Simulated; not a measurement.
# Tm2Zn2As2F2, PBE +U: a self-consistent calculation at fixed positions

Program: an electronic-structure code (development build), plane waves with its own PAW datasets. The cell is a known structure type with other elements put in, then strained and with its atoms displaced. It was generated, and needn't be a real material.

## Input

Lengths are in Å, energies in eV and positions fractional. Keys for the starting density, mixing and convergence are left out.

```yaml
crystal:
  lattice:
    - [3.935156, 0.051819, 0.049117]
    - [0.051819, 3.911769, -0.08733]
    - [0.111762, -0.198714, 8.781605]
  atoms:
    - { symbol: Tm, position: [0.25956, 0.280865, 0.334578], spin: 2.0 }
    - { symbol: Tm, position: [0.762722, 0.761297, 0.676241], spin: -2.0 }
    - { symbol: Zn, position: [0.225936, 0.772501, 0.004749] }
    - { symbol: Zn, position: [0.745454, 0.282656, 0.997944] }
    - { symbol: As, position: [0.786838, 0.730984, 0.143221] }
    - { symbol: As, position: [0.254059, 0.176274, 0.85849] }
    - { symbol: F, position: [0.22357, 0.720125, 0.49216] }
    - { symbol: F, position: [0.727959, 0.252832, 0.505985] }
kpoints:
  mp_grid: { grid: [5, 5, 2], shift: [0.5, 0.0, 0.5] }
magnetization:
  spin_polarized: true
scf:
  occupations: { method: fermi_dirac, width: 0.0256 }
hamiltonian:
  pseudopotentials: { kind: paw }
  xc: pbe
  hubbard:
    sites: [{ species: Tm, l: f, u_eff: 4.6 }]
    projectors: all-electron-ortho-atomic
basis:
  ecutwfc: 420
```

## Result

- Free energy: -43794.9805 eV per cell, -5474.3726 eV per atom (its zero depends on the PAW datasets)
- Energy extrapolated to zero smearing: -43794.9805 eV per cell
- Valence electrons: 114
- k-points at the start of the run: 25
- Spin: collinear
- Total spin moment of the cell: about 0.0 μB

Electrons near each atom are the smooth valence density's integral over a sphere (radii in Å: Tm 1.40, Zn 1.40, As 1.40, F 0.96). The spheres may overlap, only waves up to 11 Å⁻¹ are summed, and the values aren't ionic charges. The spin moments are the program's own, from other spheres that don't overlap.

| Atom | Electrons | Spin moment, μB |
|---|---|---|
| Tm 1 | 20.94 | 1.00 |
| Tm 2 | 20.87 | -1.00 |
| Zn 3 | 12.15 | 0.00 |
| Zn 4 | 11.95 | 0.00 |
| As 5 | 14.75 | 0.00 |
| As 6 | 14.69 | 0.00 |
| F 7 | 6.74 | 0.00 |
| F 8 | 6.71 | 0.00 |

Long-wave Fourier components of the smooth valence density, as its integral over the cell times exp(-iG·r), in electrons:

| h k l | d, Å | Re | Im |
|---|---|---|---|
| 0 0 1 | 8.773 | 6.25 | 0.33 |
| 0 0 2 | 4.386 | 6.54 | 1.27 |
| 1 0 0 | 3.933 | 4.09 | -0.21 |
| 0 1 0 | 3.908 | -0.17 | 1.44 |
| 0 1 -1 | 3.631 | 16.9 | -7.34 |
| 1 0 1 | 3.624 | -11.7 | 0.60 |
| 1 0 -1 | 3.554 | 16.2 | 1.09 |
| 0 1 1 | 3.511 | -8.48 | 10.6 |
| 0 1 -2 | 2.986 | -46.2 | -4.19 |
| 1 0 2 | 2.967 | 46.4 | -6.05 |
| 0 0 3 | 2.924 | 19.1 | -3.52 |
| 1 0 -2 | 2.891 | -44.8 | 2.46 |
| 0 1 2 | 2.854 | 41.9 | -0.55 |
| 1 1 0 | 2.811 | -22.1 | 4.25 |

This state isn't known to be the ground state. An open f shell has many self-consistent states, and a run often ends in a higher one.
